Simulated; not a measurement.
# O4Al2Rb2, Hartree-Fock: a self-consistent calculation at fixed positions

Program: an electronic-structure code (development build), plane waves with its own PAW datasets. The cell is strained, with displaced atoms. It was generated, and needn't be a real material.

## Input

Lengths are in Å, energies in eV and positions fractional. Keys for the starting density, mixing and convergence are left out.

```yaml
crystal:
  lattice:
    - [0.010193, 3.934423, 3.975877]
    - [4.004374, 0.023273, 3.962797]
    - [4.003308, 3.920277, 0.024339]
  atoms:
    - { symbol: O, position: [0.104024, 0.134164, 0.121212] }
    - { symbol: O, position: [0.632507, 0.131927, 0.121278] }
    - { symbol: O, position: [0.109515, 0.133405, 0.634173] }
    - { symbol: O, position: [0.088908, 0.632883, 0.11595] }
    - { symbol: Al, position: [0.00414, 0.015534, 0.994355] }
    - { symbol: Al, position: [0.275532, 0.243861, 0.234331] }
    - { symbol: Rb, position: [0.489738, 0.499559, 0.521722] }
    - { symbol: Rb, position: [0.734639, 0.763383, 0.759799] }
kpoints:
  mp_grid: { grid: [2, 2, 2], shift: [0, 0, 0] }
magnetization:
  spin_polarized: false
scf:
  occupations: { method: cold, width: 0.0163 }
hamiltonian:
  pseudopotentials: { kind: paw }
  xc: hf
basis:
  ecutwfc: 420
```

## Result

The hybrid ran on the mesh above. Its free energy and density were then corrected to a 4×4×4 mesh, by adding the change that a PBE run showed between the two meshes.

- Free energy: -9756.3125 eV per cell, -1219.5391 eV per atom (its zero depends on the PAW datasets)
- Valence electrons: 48
- k-points at the start of the run: 8
- Spin: not polarised

Electrons near each atom are the smooth valence density's integral over a sphere (radii in Å: O 0.95, Al 1.40, Rb 1.40). The spheres may overlap, only waves up to 11 Å⁻¹ are summed, and the values aren't ionic charges.

| Atom | Electrons |
|---|---|
| O 1 | 5.99 |
| O 2 | 6.01 |
| O 3 | 5.96 |
| O 4 | 5.91 |
| Al 5 | 5.82 |
| Al 6 | 4.47 |
| Rb 7 | 7.46 |
| Rb 8 | 7.46 |

Long-wave Fourier components of the smooth valence density, as the integral over the cell of the density times exp(-iG·r), in electrons:

| h k l | d, Å | Re | Im |
|---|---|---|---|
| 1 1 1 | 4.591 | 2.58 | 3.57 |
| 1 0 0 | 4.576 | 4.27 | -1.42 |
| 0 1 0 | 4.555 | 3.23 | -3.66 |
| 0 0 1 | 4.553 | 4.33 | -1.58 |
| 0 1 1 | 3.999 | 0.29 | -0.10 |
| 1 1 0 | 3.957 | 0.17 | 0.21 |
| 1 0 1 | 3.916 | 2.29 | -0.27 |
| 1 2 1 | 2.817 | 8.16 | -2.67 |
| 1 0 -1 | 2.809 | 7.93 | 2.08 |
| 1 1 2 | 2.801 | 7.82 | -0.33 |
| 2 1 1 | 2.797 | 7.67 | 1.88 |
| 1 -1 0 | 2.795 | 8.01 | 1.15 |
| 0 1 -1 | 2.770 | 7.93 | 0.14 |
| 1 2 2 | 2.410 | -8.42 | 8.04 |

This state isn't known to be the ground state.
